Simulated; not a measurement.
# CoBr2, a composed functional: a self-consistent calculation at fixed positions

Program: an electronic-structure code (development build), plane waves with its own PAW datasets. The cell is a known structure type with other elements put in, at an estimated volume. It was generated, and needn't be a real material.

## Input

Lengths are in Å, energies in eV and positions fractional. Keys for the starting density, mixing and convergence are left out.

```yaml
crystal:
  lattice:
    - [3.702353, 0.0, 0.0]
    - [-1.851177, 3.206338, 0.0]
    - [-1.851177, 1.068779, 6.079234]
  atoms:
    - { symbol: Co, position: [0.0, 0.0, 0.0] }
    - { symbol: Br, position: [0.255, 0.745, 0.765] }
    - { symbol: Br, position: [0.745, 0.255, 0.235] }
kpoints:
  mp_grid: { grid: [6, 6, 3], shift: [0.5, 0.5, 0.0] }
magnetization:
  spin_polarized: false
scf:
  occupations: { method: fermi_dirac }
  lower_state_search: "off"
hamiltonian:
  pseudopotentials: { kind: paw }
  xc: { exchange: r2scan, correlation: pbe }
basis:
  ecutwfc: 500
```

## Result

- Free energy: -10716.6292 eV per cell, -3572.2097 eV per atom (its zero depends on the PAW datasets)
- Energy extrapolated to zero smearing: -10716.5404 eV per cell
- Valence electrons: 31
- k-points at the start of the run: 33
- Spin: not polarised

Electrons near each atom are the smooth valence density's integral over a sphere (radii in Å: Co 1.39, Br 1.40). The spheres may overlap, only waves up to 11 Å⁻¹ are summed, and the values aren't ionic charges.

| Atom | Electrons |
|---|---|
| Co 1 | 16.26 |
| Br 2 | 6.13 |
| Br 3 | 6.13 |

Long-wave Fourier components of the smooth valence density, as the integral over the cell of the density times exp(-iG·r), in electrons:

| h k l | d, Å | Re | Im |
|---|---|---|---|
| 0 0 1 | 6.079 | 16.6 | 0.00 |
| 1 0 0 | 3.158 | 12.6 | 0.00 |
| 0 1 0 | 3.158 | 12.6 | 0.00 |
| 1 -1 -1 | 3.158 | 12.6 | 0.00 |
| 0 0 2 | 3.040 | 6.95 | 0.00 |
| 1 0 -1 | 3.025 | 6.81 | 0.00 |
| 0 1 1 | 3.025 | 6.81 | 0.00 |
| 1 -1 0 | 3.025 | 6.81 | 0.00 |
| 1 0 1 | 2.623 | 15.8 | 0.00 |
| 0 1 -1 | 2.623 | 15.8 | 0.00 |
| 1 -1 -2 | 2.623 | 15.8 | 0.00 |
| 1 0 -2 | 2.408 | 10.5 | 0.00 |
| 0 1 2 | 2.408 | 10.5 | 0.00 |
| 1 -1 1 | 2.408 | 10.5 | 0.00 |

This state isn't known to be the ground state. Spin polarisation was switched off, and a magnetic state may lie much lower.
